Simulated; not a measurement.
# B6Ru2, PBE: a self-consistent calculation at fixed positions

Program: an electronic-structure code (development build), plane waves with its own PAW datasets. The cell is a known structure type with other elements put in, at an estimated volume. It was generated, and needn't be a real material.

## Input

Lengths are in Å, energies in eV and positions fractional. Keys for the starting density, mixing and convergence are left out.

```yaml
crystal:
  lattice:
    - [3.52809, 0.0, 0.0]
    - [-1.764045, 3.055418, 0.0]
    - [0.0, 0.0, 5.369573]
  atoms:
    - { symbol: B, position: [0.818, 0.182, 0.083] }
    - { symbol: B, position: [0.636, 0.818, 0.583] }
    - { symbol: B, position: [0.818, 0.636, 0.083] }
    - { symbol: B, position: [0.182, 0.818, 0.583] }
    - { symbol: B, position: [0.364, 0.182, 0.083] }
    - { symbol: B, position: [0.182, 0.364, 0.583] }
    - { symbol: Ru, position: [0.3333, 0.6667, 0.25] }
    - { symbol: Ru, position: [0.6666, 0.3333, 0.75] }
kpoints:
  mp_grid: { grid: [6, 6, 4], shift: [0.0, 0.0, 0.5] }
magnetization:
  spin_polarized: false
scf:
  occupations: { method: methfessel_paxton, width: 0.0282 }
  lower_state_search: "off"
hamiltonian:
  pseudopotentials: { kind: paw }
  xc: pbe
basis:
  ecutwfc: 420
```

## Result

- Free energy: -12684.0161 eV per cell, -1585.5020 eV per atom (its zero depends on the PAW datasets)
- Energy extrapolated to zero smearing: -12684.0160 eV per cell
- Valence electrons: 50
- k-points at the start of the run: 42
- Spin: not polarised

Electrons near each atom are the smooth valence density's integral over a sphere (radii in Å: B 1.15, Ru 1.40). The spheres may overlap, only waves up to 11 Å⁻¹ are summed, and the values aren't ionic charges.

| Atom | Electrons |
|---|---|
| B 1 | 4.18 |
| B 2 | 4.18 |
| B 3 | 4.18 |
| B 4 | 4.18 |
| B 5 | 4.18 |
| B 6 | 4.18 |
| Ru 7 | 16.97 |
| Ru 8 | 16.97 |

Long-wave Fourier components of the smooth valence density, as its integral over the cell times exp(-iG·r), in electrons:

| h k l | d, Å | Re | Im |
|---|---|---|---|
| 0 1 0 | 3.055 | -9.42 | 0.00 |
| 1 0 0 | 3.055 | -9.42 | 0.00 |
| 1 -1 0 | 3.055 | -9.42 | 0.00 |
| 0 0 2 | 2.685 | -13.8 | -6.32 |
| 0 1 1 | 2.656 | 13.6 | -2.23 |
| 0 1 -1 | 2.656 | -13.6 | -2.23 |
| 1 0 1 | 2.656 | -13.6 | 2.22 |
| 1 0 -1 | 2.656 | 13.6 | 2.23 |
| 1 -1 1 | 2.656 | 13.6 | -2.22 |
| 1 -1 -1 | 2.656 | -13.6 | -2.23 |
| 0 1 2 | 2.017 | 5.89 | -0.06 |
| 0 1 -2 | 2.017 | 5.89 | 0.06 |
| 1 0 2 | 2.017 | 5.89 | -0.06 |
| 1 0 -2 | 2.017 | 5.89 | 0.07 |

This state isn't known to be the ground state.
